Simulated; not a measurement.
# V2Na2F4O4, r2SCAN: a self-consistent calculation at fixed positions

Program: an electronic-structure code (development build), plane waves with its own PAW datasets. The cell is strained, with displaced atoms. It was generated, and needn't be a real material.

## Input

Lengths are in Å, energies in eV and positions fractional. Keys for the starting density, mixing and convergence are left out.

```yaml
crystal:
  lattice:
    - [6.43723937, 0.07677361, -0.06387208]
    - [0.04369671, 3.68874565, -0.02982619]
    - [-2.59927982, -0.08569883, 6.97337764]
  atoms:
    - { symbol: V, position: [0.36769705, 0.24383734, 0.28522009] }
    - { symbol: V, position: [0.62749254, 0.73735458, 0.71791285] }
    - { symbol: Na, position: [0.13171088, 0.24163927, 0.7010875] }
    - { symbol: Na, position: [0.86690861, 0.75564214, 0.29856205] }
    - { symbol: F, position: [0.12056525, 0.24946088, 0.37731502] }
    - { symbol: F, position: [0.8796402, 0.73848201, 0.62462297] }
    - { symbol: F, position: [0.63949473, 0.2428269, 0.25669138] }
    - { symbol: F, position: [0.36715868, 0.74135131, 0.74110092] }
    - { symbol: O, position: [0.59472323, 0.25053821, 0.64392948] }
    - { symbol: O, position: [0.40685396, 0.75084262, 0.36063333] }
    - { symbol: O, position: [0.20668232, 0.26446444, 0.0563036] }
    - { symbol: O, position: [0.78480098, 0.74742109, 0.94141232] }
kpoints:
  mp_grid: { grid: [3, 5, 3], shift: [0.5, 0.0, 0.5] }
magnetization:
  spin_polarized: false
scf:
  occupations: { method: fermi_dirac }
  lower_state_search: "off"
hamiltonian:
  pseudopotentials: { kind: paw }
  xc: r2scan
basis:
  ecutwfc: 500
```

## Result

- Free energy: -14335.7654 eV per cell, -1194.6471 eV per atom (its zero depends on the PAW datasets)
- Energy extrapolated to zero smearing: -14335.7653 eV per cell
- Valence electrons: 96
- k-points at the start of the run: 23
- Spin: not polarised

Electrons near each atom are the smooth valence density's integral over a sphere (radii in Å: V 1.40, Na 1.40, F 0.96, O 0.95). The spheres may overlap, only waves up to 11 Å⁻¹ are summed, and the values aren't ionic charges.

| Atom | Electrons |
|---|---|
| V 1 | 13.71 |
| V 2 | 14.15 |
| Na 3 | 8.27 |
| Na 4 | 8.29 |
| F 5 | 6.74 |
| F 6 | 6.74 |
| F 7 | 6.75 |
| F 8 | 6.79 |
| O 9 | 5.69 |
| O 10 | 5.68 |
| O 11 | 5.63 |
| O 12 | 5.68 |

Long-wave Fourier components of the smooth valence density, as its integral over the cell times exp(-iG·r), in electrons:

| h k l | d, Å | Re | Im |
|---|---|---|---|
| 0 0 1 | 6.947 | -16.6 | 0.28 |
| 1 0 0 | 6.009 | -10.0 | 0.16 |
| 1 0 -1 | 5.657 | 11.3 | 0.88 |
| 1 0 1 | 3.905 | -6.39 | -0.13 |
| 0 1 0 | 3.688 | -0.75 | -0.02 |
| 1 0 -2 | 3.621 | 9.19 | -0.20 |
| 0 0 2 | 3.473 | -33.8 | 0.27 |
| 0 1 -1 | 3.279 | 18.7 | 1.73 |
| 0 1 1 | 3.236 | -19.1 | -1.62 |
| 2 0 -1 | 3.208 | -25.1 | -1.62 |
| 1 1 0 | 3.167 | -24.9 | -1.01 |
| 1 1 -1 | 3.130 | -16.5 | -0.34 |
| 1 -1 0 | 3.120 | 25.2 | 0.26 |
| 1 -1 -1 | 3.050 | 14.2 | -0.19 |

This state isn't known to be the ground state.
